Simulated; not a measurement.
# Ti2O4, r2SCAN +U with spin-orbit coupling: a self-consistent calculation at fixed positions

Program: an electronic-structure code (development build), plane waves with its own PAW datasets. The cell is strained, with displaced atoms. It was generated, and needn't be a real material.

## Input

Lengths are in Å, energies in eV and positions fractional. Keys for the starting density, mixing and convergence are left out.

```yaml
crystal:
  lattice:
    - [0.010561, 3.785699, -0.010164]
    - [3.819394, 0.010561, 0.00734]
    - [1.905702, 1.910974, -4.91758]
  atoms:
    - { symbol: Ti, position: [0.996055, 0.997169, 0.00692], spin: 1, spin_axis: [0.33973, 0.34067, -0.87666] }
    - { symbol: Ti, position: [0.754038, 0.243943, 0.497471], spin: 1, spin_axis: [0.33973, 0.34067, -0.87666] }
    - { symbol: O, position: [0.217576, 0.205744, 0.585208] }
    - { symbol: O, position: [0.953027, 0.468246, 0.084681] }
    - { symbol: O, position: [0.55712, 0.040861, 0.904904] }
    - { symbol: O, position: [0.794367, 0.790545, 0.408756] }
kpoints:
  mp_grid: { grid: [5, 5, 4], shift: [0.5, 0.5, 0.0] }
magnetization:
  noncollinear: true
  spin_orbit: true
scf:
  occupations: { method: fermi_dirac }
hamiltonian:
  pseudopotentials: { kind: paw_fr }
  xc: r2scan
  hubbard:
    projectors: all-electron-ortho-atomic
    sites: [{ species: Ti, l: d, u_eff: 2.23 }]
basis:
  ecutwfc: 500
```

## Result

- Free energy: -7287.2243 eV per cell, -1214.5374 eV per atom (its zero depends on the PAW datasets)
- Energy extrapolated to zero smearing: -7287.2243 eV per cell
- Valence electrons: 48
- k-points at the start of the run: 100
- Spin: spinor wavefunctions, with every site's spin moment under 0.01 μB

Electrons near each atom are the smooth valence density's integral over a sphere (radii in Å: Ti 1.40, O 0.95). The spheres may overlap, only waves up to 11 Å⁻¹ are summed, and the values aren't ionic charges.

| Atom | Electrons |
|---|---|
| Ti 1 | 11.70 |
| Ti 2 | 11.72 |
| O 3 | 5.79 |
| O 4 | 5.80 |
| O 5 | 5.80 |
| O 6 | 5.80 |

Eigenvalues of the Hubbard occupation matrices (spin and orbital together):

- Ti 1 3d: 0.14 0.14 0.16 0.16 0.17 0.17 0.28 0.28 0.29 0.29
- Ti 2 3d: 0.15 0.15 0.15 0.15 0.17 0.17 0.28 0.28 0.29 0.29

Long-wave Fourier components of the smooth valence density, as its integral over the cell times exp(-iG·r), in electrons:

| h k l | d, Å | Re | Im |
|---|---|---|---|
| 0 0 1 | 4.916 | -0.07 | -0.42 |
| 0 1 0 | 3.565 | 10.8 | -9.97 |
| 0 1 1 | 3.556 | 10.3 | 11.1 |
| 1 0 1 | 3.539 | 10.9 | -10.4 |
| 1 0 0 | 3.526 | 10.5 | 11.1 |
| 1 -1 0 | 2.681 | 0.04 | 0.07 |
| 0 1 -1 | 2.492 | -0.27 | 0.82 |
| 1 0 2 | 2.484 | 0.10 | -0.06 |
| 0 1 2 | 2.482 | 0.31 | -0.52 |
| 1 0 -1 | 2.471 | 0.51 | 0.88 |
| 0 0 2 | 2.458 | 18.7 | 0.02 |
| 1 1 2 | 2.365 | -0.94 | -0.10 |
| 1 1 0 | 2.363 | -1.36 | 0.90 |
| 1 -1 1 | 2.360 | -1.42 | -0.50 |

This state isn't known to be the ground state.
